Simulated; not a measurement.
# Hg3Tl, PBE: a self-consistent calculation at fixed positions

Program: an electronic-structure code (development build), plane waves with its own PAW datasets. The cell is strained, with displaced atoms. It was generated, and needn't be a real material.

## Input

Lengths are in Å, energies in eV and positions fractional. Keys for the starting density, mixing and convergence are left out.

```yaml
crystal:
  lattice:
    - [4.737241, -0.014751, -0.019902]
    - [-0.014751, 4.733565, 0.05418]
    - [-0.019902, 0.05418, 4.70945]
  atoms:
    - { symbol: Hg, position: [0.044358, 0.530587, 0.522101] }
    - { symbol: Hg, position: [0.516948, 0.004965, 0.511297] }
    - { symbol: Hg, position: [0.480058, 0.480087, 0.010393] }
    - { symbol: Tl, position: [0.027838, 0.969423, 0.999209] }
kpoints:
  mp_grid: { grid: [4, 4, 4], shift: [0.5, 0.5, 0.5] }
magnetization:
  spin_polarized: false
scf:
  occupations: { method: fermi_dirac }
  lower_state_search: "off"
hamiltonian:
  pseudopotentials: { kind: paw }
  xc: pbe
basis:
  ecutwfc: 420
```

## Result

- Free energy: -52884.5425 eV per cell, -13221.1356 eV per atom (its zero depends on the PAW datasets)
- Energy extrapolated to zero smearing: -52884.5197 eV per cell
- Valence electrons: 73
- k-points at the start of the run: 32
- Spin: not polarised

Electrons near each atom are the smooth valence density's integral over a sphere (radii in Å: Hg 1.40, Tl 1.40). The spheres may overlap, only waves up to 11 Å⁻¹ are summed, and the values aren't ionic charges.

| Atom | Electrons |
|---|---|
| Hg 1 | 18.53 |
| Hg 2 | 18.51 |
| Hg 3 | 18.52 |
| Tl 4 | 11.22 |

Long-wave Fourier components of the smooth valence density, as its integral over the cell times exp(-iG·r), in electrons:

| h k l | d, Å | Re | Im |
|---|---|---|---|
| 1 0 0 | 4.737 | -7.11 | -6.48 |
| 0 1 0 | 4.733 | -6.31 | 2.43 |
| 0 0 1 | 4.708 | -6.38 | 2.39 |
| 0 1 1 | 3.377 | -6.74 | -2.36 |
| 1 -1 0 | 3.358 | -6.35 | -0.55 |
| 1 0 -1 | 3.353 | -5.67 | -2.54 |
| 1 1 0 | 3.338 | -4.73 | 11.5 |
| 1 0 1 | 3.326 | -5.03 | 0.99 |
| 0 1 -1 | 3.300 | -5.78 | -2.39 |
| 1 -1 -1 | 2.763 | 40.7 | -0.94 |
| 1 1 1 | 2.736 | 38.2 | -6.72 |
| 1 1 -1 | 2.710 | 39.1 | -0.86 |
| 1 -1 1 | 2.706 | 39.4 | -7.09 |
| 2 0 0 | 2.369 | 32.3 | -6.58 |

This state isn't known to be the ground state.
